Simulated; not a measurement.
# Rb2Zn2Sb2Si, r2SCAN: a self-consistent calculation at fixed positions

Program: an electronic-structure code (development build), plane waves with its own PAW datasets. The cell is a crystal's, with a point defect. It was generated, and needn't be a real material.

## Input

Lengths are in Å, energies in eV and positions fractional. Keys for the starting density, mixing and convergence are left out.

```yaml
crystal:
  lattice:
    - [4.63669, -0.033617, -0.027618]
    - [-2.347459, 4.06321, 0.042413]
    - [-0.063873, 0.076389, 10.76608]
  atoms:
    - { symbol: Rb, position: [0.997201, 0.989628, 0.002086] }
    - { symbol: Rb, position: [0.000965, 0.97113, 0.498997] }
    - { symbol: Zn, position: [0.32545, 0.688652, 0.753088] }
    - { symbol: Zn, position: [0.596133, 0.330097, 0.260109] }
    - { symbol: Sb, position: [0.396247, 0.722777, 0.261331] }
    - { symbol: Sb, position: [0.650497, 0.296114, 0.748663] }
    - { symbol: Si, position: [0.027849, 0.118931, 0.23293] }
kpoints:
  mp_grid: { grid: [5, 5, 2], shift: [0.0, 0.5, 0.0] }
magnetization:
  spin_polarized: false
scf:
  occupations: { method: fermi_dirac }
  lower_state_search: "off"
hamiltonian:
  pseudopotentials: { kind: paw }
  xc: r2scan
basis:
  ecutwfc: 500
```

## Result

- Free energy: -26842.3848 eV per cell, -3834.6264 eV per atom (its zero depends on the PAW datasets)
- Energy extrapolated to zero smearing: -26842.3499 eV per cell
- Valence electrons: 76
- k-points at the start of the run: 26
- Spin: not polarised

Electrons near each atom are the smooth valence density's integral over a sphere (radii in Å: Rb 1.40, Zn 1.40, Sb 1.40, Si 1.40). The spheres may overlap, only waves up to 11 Å⁻¹ are summed, and the values aren't ionic charges.

| Atom | Electrons |
|---|---|
| Rb 1 | 7.57 |
| Rb 2 | 7.51 |
| Zn 3 | 11.19 |
| Zn 4 | 11.59 |
| Sb 5 | 13.39 |
| Sb 6 | 13.20 |
| Si 7 | 3.59 |

Long-wave Fourier components of the smooth valence density, as its integral over the cell times exp(-iG·r), in electrons:

| h k l | d, Å | Re | Im |
|---|---|---|---|
| 0 0 1 | 10.765 | -1.27 | -3.68 |
| 0 0 2 | 5.382 | -35.1 | 2.63 |
| 1 -1 0 | 4.048 | -6.17 | -1.62 |
| 0 1 0 | 4.046 | -0.58 | 0.57 |
| 1 0 0 | 3.998 | -14.2 | -1.04 |
| 1 -1 -1 | 3.810 | -1.66 | 9.45 |
| 0 1 1 | 3.805 | 2.93 | -2.43 |
| 0 1 -1 | 3.770 | -1.70 | 0.97 |
| 1 -1 1 | 3.767 | 2.76 | -7.41 |
| 1 0 -1 | 3.752 | 2.81 | -3.74 |
| 1 0 1 | 3.744 | -0.31 | 3.69 |
| 0 0 3 | 3.588 | 3.05 | 0.86 |
| 1 -1 -2 | 3.262 | 25.0 | 0.59 |
| 0 1 2 | 3.256 | 18.9 | 0.27 |

This state isn't known to be the ground state.
